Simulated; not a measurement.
# CsTeAg5S, PBE: a self-consistent calculation at fixed positions

Program: an electronic-structure code (development build), plane waves with its own PAW datasets. The cell is a crystal's, with a point defect. It was generated, and needn't be a real material.

## Input

Lengths are in Å, energies in eV and positions fractional. Keys for the starting density, mixing and convergence are left out.

```yaml
crystal:
  lattice:
    - [4.369875, -0.002501, 0.006112]
    - [-0.002501, 4.363796, -0.00088]
    - [0.01593, -0.002293, 11.370525]
  atoms:
    - { symbol: Cs, position: [0.473375, 0.464902, 0.498391] }
    - { symbol: Te, position: [0.526186, 0.477134, 0.000296] }
    - { symbol: Ag, position: [0.016186, 0.992183, 0.009354] }
    - { symbol: Ag, position: [0.002756, 0.54063, 0.196056] }
    - { symbol: Ag, position: [0.518081, 0.968853, 0.189784] }
    - { symbol: Ag, position: [0.026224, 0.491703, 0.80765] }
    - { symbol: Ag, position: [0.55305, 0.98741, 0.807741] }
    - { symbol: S, position: [0.990922, 0.985658, 0.679192] }
kpoints:
  mp_grid: { grid: [4, 4, 2], shift: [0.0, 0.0, 0.0] }
magnetization:
  spin_polarized: false
scf:
  occupations: { method: fermi_dirac }
  lower_state_search: "off"
hamiltonian:
  pseudopotentials: { kind: paw }
  xc: pbe
basis:
  ecutwfc: 420
```

## Result

- Free energy: -51506.2525 eV per cell, -6438.2816 eV per atom (its zero depends on the PAW datasets)
- Energy extrapolated to zero smearing: -51506.2246 eV per cell
- Valence electrons: 126
- k-points at the start of the run: 20
- Spin: not polarised

Electrons near each atom are the smooth valence density's integral over a sphere (radii in Å: Cs 1.40, Te 1.40, Ag 1.40, S 1.32). The spheres may overlap, only waves up to 11 Å⁻¹ are summed, and the values aren't ionic charges.

| Atom | Electrons |
|---|---|
| Cs 1 | 6.68 |
| Te 2 | 14.04 |
| Ag 3 | 17.96 |
| Ag 4 | 17.92 |
| Ag 5 | 17.93 |
| Ag 6 | 17.98 |
| Ag 7 | 18.03 |
| S 8 | 5.29 |

Long-wave Fourier components of the smooth valence density, as its integral over the cell times exp(-iG·r), in electrons:

| h k l | d, Å | Re | Im |
|---|---|---|---|
| 0 0 1 | 11.370 | 49.0 | 3.90 |
| 0 0 2 | 5.685 | -17.1 | -5.54 |
| 1 0 0 | 4.370 | 3.36 | 3.81 |
| 0 1 0 | 4.364 | 2.86 | 5.66 |
| 1 0 1 | 4.083 | 4.86 | 5.48 |
| 1 0 -1 | 4.075 | 7.36 | -0.48 |
| 0 1 -1 | 4.075 | 1.31 | -0.21 |
| 0 1 1 | 4.074 | 12.7 | 5.09 |
| 0 0 3 | 3.790 | -26.5 | -3.13 |
| 1 0 2 | 3.469 | -4.35 | -6.20 |
| 0 1 -2 | 3.462 | -5.99 | -1.67 |
| 0 1 2 | 3.461 | 2.26 | -12.0 |
| 1 0 -2 | 3.460 | -3.15 | 0.02 |
| 1 -1 0 | 3.090 | -21.3 | 3.72 |

This state isn't known to be the ground state.
